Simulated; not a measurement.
# CdGa3, r2SCAN: a self-consistent calculation at fixed positions

Program: an electronic-structure code (development build), plane waves with its own PAW datasets. The cell is a known structure type with other elements put in, then strained and with its atoms displaced. It was generated, and needn't be a real material.

## Input

Lengths are in Å, energies in eV and positions fractional. Keys for the starting density, mixing and convergence are left out.

```yaml
crystal:
  lattice:
    - [0.047237, 3.956583, 0.037978]
    - [3.865173, 0.047237, 0.043427]
    - [1.905934, 1.957947, -4.458705]
  atoms:
    - { symbol: Cd, position: [0.96937, 0.985977, 0.999211] }
    - { symbol: Ga, position: [0.612855, 0.448759, 0.959483] }
    - { symbol: Ga, position: [0.251889, 0.725197, 0.517677] }
    - { symbol: Ga, position: [0.870523, 0.242562, 0.463941] }
kpoints:
  mp_grid: { grid: [5, 5, 4], shift: [0.0, 0.5, 0.0] }
magnetization:
  spin_polarized: false
scf:
  occupations: { method: fermi_dirac }
  lower_state_search: "off"
hamiltonian:
  pseudopotentials: { kind: paw }
  xc: r2scan
basis:
  ecutwfc: 500
```

## Result

- Free energy: -19637.0561 eV per cell, -4909.2640 eV per atom (its zero depends on the PAW datasets)
- Energy extrapolated to zero smearing: -19637.0353 eV per cell
- Valence electrons: 59
- k-points at the start of the run: 51
- Spin: not polarised

Electrons near each atom are the smooth valence density's integral over a sphere (radii in Å: Cd 1.40, Ga 1.40). The spheres may overlap, only waves up to 11 Å⁻¹ are summed, and the values aren't ionic charges.

| Atom | Electrons |
|---|---|
| Cd 1 | 19.02 |
| Ga 2 | 12.28 |
| Ga 3 | 12.13 |
| Ga 4 | 12.12 |

Long-wave Fourier components of the smooth valence density, as its integral over the cell times exp(-iG·r), in electrons:

| h k l | d, Å | Re | Im |
|---|---|---|---|
| 0 0 1 | 4.498 | 5.61 | 1.57 |
| 1 0 0 | 3.646 | 14.0 | 6.68 |
| 1 0 1 | 3.596 | 1.93 | 8.60 |
| 0 1 0 | 3.579 | 4.38 | -1.95 |
| 0 1 1 | 3.522 | 4.25 | -4.36 |
| 1 1 1 | 2.797 | 4.49 | 6.23 |
| 1 -1 0 | 2.731 | 2.46 | 1.60 |
| 1 0 -1 | 2.412 | -0.86 | 12.2 |
| 1 1 0 | 2.407 | 32.0 | -3.89 |
| 0 1 -1 | 2.395 | 6.80 | 0.53 |
| 1 0 2 | 2.368 | 3.74 | 3.68 |
| 1 1 2 | 2.345 | 33.5 | 1.53 |
| 0 1 2 | 2.344 | 9.93 | -3.76 |
| 1 -1 1 | 2.337 | 30.4 | -10.6 |

This state isn't known to be the ground state.
